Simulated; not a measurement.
# K2Sc2S4, r2SCAN: a self-consistent calculation at fixed positions

Program: an electronic-structure code (development build), plane waves with its own PAW datasets. The cell is a known structure type with other elements put in, at an estimated volume, with no exact symmetry. It was generated, and needn't be a real material.

## Input

Lengths are in Å, energies in eV and positions fractional. Keys for the starting density, mixing and convergence are left out.

```yaml
crystal:
  lattice:
    - [5.61746974, 3.42876046, 0.04691873]
    - [-1.93690889, 3.54033615, 0.05280887]
    - [0.02661384, -2.22900396, 7.35348256]
  atoms:
    - { symbol: K, position: [0.001974, 0.017255, 0.982785] }
    - { symbol: K, position: [0.500288, 0.51133, 0.989827] }
    - { symbol: Sc, position: [0.239991, 0.774965, 0.51561] }
    - { symbol: Sc, position: [0.749864, 0.242425, 0.503445] }
    - { symbol: S, position: [0.112766, 0.367495, 0.707523] }
    - { symbol: S, position: [0.632957, 0.846488, 0.686721] }
    - { symbol: S, position: [0.380643, 0.139052, 0.313671] }
    - { symbol: S, position: [0.880004, 0.600279, 0.303059] }
kpoints:
  mp_grid: { grid: [3, 5, 3], shift: [0.0, 0.5, 0.5] }
magnetization:
  spin_polarized: false
scf:
  occupations: { method: fermi_dirac }
  lower_state_search: "off"
hamiltonian:
  pseudopotentials: { kind: paw }
  xc: r2scan
basis:
  ecutwfc: 500
```

## Result

- Free energy: -11005.0586 eV per cell, -1375.6323 eV per atom (its zero depends on the PAW datasets)
- Energy extrapolated to zero smearing: -11005.0586 eV per cell
- Valence electrons: 64
- k-points at the start of the run: 23
- Spin: not polarised

Electrons near each atom are the smooth valence density's integral over a sphere (radii in Å: K 1.40, Sc 1.40, S 1.32). The spheres may overlap, only waves up to 11 Å⁻¹ are summed, and the values aren't ionic charges.

| Atom | Electrons |
|---|---|
| K 1 | 7.87 |
| K 2 | 7.85 |
| Sc 3 | 9.30 |
| Sc 4 | 9.38 |
| S 5 | 5.41 |
| S 6 | 5.40 |
| S 7 | 5.34 |
| S 8 | 5.35 |

Long-wave Fourier components of the smooth valence density, as its integral over the cell times exp(-iG·r), in electrons:

| h k l | d, Å | Re | Im |
|---|---|---|---|
| 0 0 1 | 7.385 | -11.0 | 2.56 |
| 1 0 0 | 6.515 | 1.02 | 0.44 |
| 1 0 -1 | 5.247 | -0.50 | -1.33 |
| 1 0 1 | 4.590 | 0.42 | 0.31 |
| 0 1 0 | 3.914 | 0.46 | -0.70 |
| 0 1 -1 | 3.862 | -0.42 | -0.74 |
| 0 0 2 | 3.693 | 14.8 | 0.73 |
| 1 1 -1 | 3.451 | 1.13 | -2.22 |
| 1 0 -2 | 3.415 | -0.30 | -0.44 |
| 1 1 0 | 3.375 | 11.7 | -2.22 |
| 1 -1 0 | 3.335 | -2.07 | -0.24 |
| 2 0 0 | 3.257 | -1.72 | -1.00 |
| 1 -1 1 | 3.207 | 12.4 | 3.32 |
| 0 1 1 | 3.159 | -2.42 | 0.36 |

This state isn't known to be the ground state.
